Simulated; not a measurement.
# BrSn3, PBE with spin-orbit coupling: a self-consistent calculation at fixed positions

Program: an electronic-structure code (development build), plane waves with its own PAW datasets. The cell is a known structure type with other elements put in, at an estimated volume. It was generated, and needn't be a real material.

## Input

Lengths are in Å, energies in eV and positions fractional. Keys for the starting density, mixing and convergence are left out.

```yaml
crystal:
  lattice:
    - [4.674217, 0.0, 0.0]
    - [0.0, 4.674217, 0.0]
    - [0.0, 0.0, 4.674217]
  atoms:
    - { symbol: Br, position: [0.0, 0.0, 0.0] }
    - { symbol: Sn, position: [0.0, 0.5, 0.5] }
    - { symbol: Sn, position: [0.5, 0.0, 0.5] }
    - { symbol: Sn, position: [0.5, 0.5, 0.0] }
kpoints:
  mp_grid: { grid: [4, 4, 4], shift: [0.5, 0.5, 0.5] }
magnetization:
  noncollinear: true
  spin_orbit: true
scf:
  occupations: { method: fermi_dirac }
hamiltonian:
  pseudopotentials: { kind: paw_fr }
  xc: pbe
basis:
  ecutwfc: 420
```

## Result

- Free energy: -20861.8826 eV per cell, -5215.4707 eV per atom (its zero depends on the PAW datasets)
- Energy extrapolated to zero smearing: -20861.8102 eV per cell
- Valence electrons: 49
- k-points at the start of the run: 4
- Spin: spinor wavefunctions, with every site's spin moment under 0.01 μB

Electrons near each atom are the smooth valence density's integral over a sphere (radii in Å: Br 1.40, Sn 1.40). The spheres may overlap, only waves up to 11 Å⁻¹ are summed, and the values aren't ionic charges.

| Atom | Electrons |
|---|---|
| Br 1 | 6.04 |
| Sn 2 | 12.11 |
| Sn 3 | 12.11 |
| Sn 4 | 12.11 |

Long-wave Fourier components of the smooth valence density, as its integral over the cell times exp(-iG·r), in electrons:

| h k l | d, Å | Re | Im |
|---|---|---|---|
| 0 0 1 | 4.674 | -6.02 | 0.00 |
| 0 1 0 | 4.674 | -6.02 | 0.00 |
| 1 0 0 | 4.674 | -6.02 | 0.00 |
| 0 1 1 | 3.305 | -5.37 | 0.00 |
| 0 1 -1 | 3.305 | -5.37 | 0.00 |
| 1 0 1 | 3.305 | -5.37 | 0.00 |
| 1 0 -1 | 3.305 | -5.37 | 0.00 |
| 1 1 0 | 3.305 | -5.37 | 0.00 |
| 1 -1 0 | 3.305 | -5.37 | 0.00 |
| 1 1 1 | 2.699 | 24.4 | 0.00 |
| 1 1 -1 | 2.699 | 24.4 | 0.00 |
| 1 -1 1 | 2.699 | 24.4 | 0.00 |
| 1 -1 -1 | 2.699 | 24.4 | 0.00 |
| 0 0 2 | 2.337 | 20.5 | 0.00 |

This state isn't known to be the ground state.
